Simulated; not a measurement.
# BaB6, PBE with spin-orbit coupling: a self-consistent calculation at fixed positions

Program: an electronic-structure code (development build), plane waves with its own PAW datasets. The cell is strained, with displaced atoms. It was generated, and needn't be a real material.

## Input

Lengths are in Å, energies in eV and positions fractional. Keys for the starting density, mixing and convergence are left out.

```yaml
crystal:
  lattice:
    - [4.294687, 0.007045, -0.042755]
    - [0.007045, 4.504616, -0.015853]
    - [-0.042755, -0.015853, 4.325647]
  atoms:
    - { symbol: Ba, position: [0.96888, 0.010758, 0.029169] }
    - { symbol: B, position: [0.200513, 0.527876, 0.493663] }
    - { symbol: B, position: [0.553658, 0.197063, 0.502533] }
    - { symbol: B, position: [0.759267, 0.506886, 0.52159] }
    - { symbol: B, position: [0.477516, 0.796447, 0.457464] }
    - { symbol: B, position: [0.530962, 0.478204, 0.190035] }
    - { symbol: B, position: [0.494228, 0.480719, 0.803629] }
kpoints:
  mp_grid: { grid: [4, 4, 4], shift: [0.5, 0.0, 0.0] }
magnetization:
  noncollinear: true
  spin_orbit: true
scf:
  occupations: { method: fermi_dirac }
hamiltonian:
  pseudopotentials: { kind: paw_fr }
  xc: pbe
basis:
  ecutwfc: 420
```

## Result

- Free energy: -6890.9462 eV per cell, -984.4209 eV per atom (its zero depends on the PAW datasets)
- Energy extrapolated to zero smearing: -6890.9355 eV per cell
- Valence electrons: 28
- k-points at the start of the run: 32
- Spin: spinor wavefunctions, with every site's spin moment under 0.01 μB

Electrons near each atom are the smooth valence density's integral over a sphere (radii in Å: Ba 1.40, B 1.15). The spheres may overlap, only waves up to 11 Å⁻¹ are summed, and the values aren't ionic charges.

| Atom | Electrons |
|---|---|
| Ba 1 | 7.43 |
| B 2 | 3.05 |
| B 3 | 3.19 |
| B 4 | 3.53 |
| B 5 | 3.18 |
| B 6 | 3.31 |
| B 7 | 3.31 |

Long-wave Fourier components of the smooth valence density, as its integral over the cell times exp(-iG·r), in electrons:

| h k l | d, Å | Re | Im |
|---|---|---|---|
| 0 1 0 | 4.505 | -1.37 | -0.47 |
| 0 0 1 | 4.325 | -1.23 | -1.33 |
| 1 0 0 | 4.294 | -1.78 | 1.94 |
| 0 1 -1 | 3.131 | 4.29 | 0.27 |
| 1 1 0 | 3.113 | 5.97 | 0.61 |
| 0 1 1 | 3.109 | 4.88 | -1.67 |
| 1 -1 0 | 3.103 | 4.15 | 0.26 |
| 1 0 -1 | 3.078 | 4.51 | 0.72 |
| 1 0 1 | 3.017 | 4.59 | 0.09 |
| 1 1 -1 | 2.550 | 3.76 | 0.73 |
| 1 -1 -1 | 2.533 | 4.28 | 0.72 |
| 1 -1 1 | 2.510 | 4.82 | 0.28 |
| 1 1 1 | 2.504 | 3.09 | -0.05 |
| 0 2 0 | 2.252 | 3.29 | -0.20 |

This state isn't known to be the ground state.
